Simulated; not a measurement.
# Cr4O4Br4, PBE +U: a self-consistent calculation at fixed positions

Program: an electronic-structure code (development build), plane waves with its own PAW datasets. The cell is a known structure type with other elements put in, at an estimated volume. It was generated, and needn't be a real material.

## Input

Lengths are in Å, energies in eV and positions fractional. Keys for the starting density, mixing and convergence are left out.

```yaml
crystal:
  lattice:
    - [3.75679067, 0.0, 8.46096335]
    - [0.0, 3.45918344, 0.0]
    - [3.75679067, 0.0, -8.46096335]
  atoms:
    - { symbol: Cr, position: [0.1804, 0.75, 0.0696], spin: 3.0 }
    - { symbol: Cr, position: [0.6804, 0.75, 0.5696], spin: 3.0 }
    - { symbol: Cr, position: [0.3196, 0.25, 0.4304], spin: 3.0 }
    - { symbol: Cr, position: [0.8196, 0.25, 0.9304], spin: 3.0 }
    - { symbol: O, position: [0.0975, 0.25, 0.1525] }
    - { symbol: O, position: [0.5975, 0.25, 0.6525] }
    - { symbol: O, position: [0.4025, 0.75, 0.3475] }
    - { symbol: O, position: [0.9025, 0.75, 0.8475] }
    - { symbol: Br, position: [0.289, 0.25, 0.961] }
    - { symbol: Br, position: [0.789, 0.25, 0.461] }
    - { symbol: Br, position: [0.211, 0.75, 0.539] }
    - { symbol: Br, position: [0.711, 0.75, 0.039] }
kpoints:
  mp_grid: { grid: [3, 5, 3], shift: [0.0, 0.5, 0.0] }
magnetization:
  spin_polarized: true
scf:
  occupations: { method: methfessel_paxton, width: 0.0739 }
hamiltonian:
  pseudopotentials: { kind: paw }
  xc: pbe
  hubbard: { projectors: atomic, sites: [{ species: Cr, l: d, u_eff: 4.9 }] }
basis:
  ecutwfc: 420
```

## Result

- Free energy: -26905.8861 eV per cell, -2242.1572 eV per atom (its zero depends on the PAW datasets)
- Energy extrapolated to zero smearing: -26905.8861 eV per cell
- Valence electrons: 108
- k-points at the start of the run: 12
- Spin: collinear
- Total spin moment of the cell: about 12.0 μB

Electrons near each atom are the smooth valence density's integral over a sphere (radii in Å: Cr 1.40, O 0.95, Br 1.40). The spheres may overlap, only waves up to 11 Å⁻¹ are summed, and the values aren't ionic charges. The spin moments are the program's own, from other spheres that don't overlap.

| Atom | Electrons | Spin moment, μB |
|---|---|---|
| Cr 1 | 13.51 | 2.62 |
| Cr 2 | 13.51 | 2.62 |
| Cr 3 | 13.51 | 2.62 |
| Cr 4 | 13.51 | 2.62 |
| O 5 | 5.71 | -0.19 |
| O 6 | 5.71 | -0.19 |
| O 7 | 5.71 | -0.19 |
| O 8 | 5.71 | -0.19 |
| Br 9 | 6.10 | -0.14 |
| Br 10 | 6.10 | -0.14 |
| Br 11 | 6.10 | -0.14 |
| Br 12 | 6.10 | -0.14 |

Long-wave Fourier components of the smooth valence density, as its integral over the cell times exp(-iG·r), in electrons:

| h k l | d, Å | Re | Im |
|---|---|---|---|
| 1 0 -1 | 8.461 | 50.1 | 0.00 |
| 2 0 -2 | 4.231 | 13.7 | 0.00 |
| 0 0 2 | 3.433 | 31.5 | 0.00 |
| 2 0 0 | 3.433 | -31.5 | 0.00 |
| 1 1 -1 | 3.202 | 19.6 | 0.00 |
| 1 -1 -1 | 3.202 | -19.6 | 0.00 |
| 3 0 -3 | 2.820 | 1.17 | 0.00 |
| 1 0 -3 | 2.809 | 16.0 | 0.00 |
| 3 0 -1 | 2.809 | -16.0 | 0.00 |
| 2 1 -2 | 2.678 | 51.9 | 0.00 |
| 2 -1 -2 | 2.678 | -51.9 | 0.00 |
| 1 1 1 | 2.545 | 9.41 | 0.00 |
| 1 -1 1 | 2.545 | -9.41 | 0.00 |
| 0 1 2 | 2.437 | 13.4 | 0.00 |

This state isn't known to be the ground state.
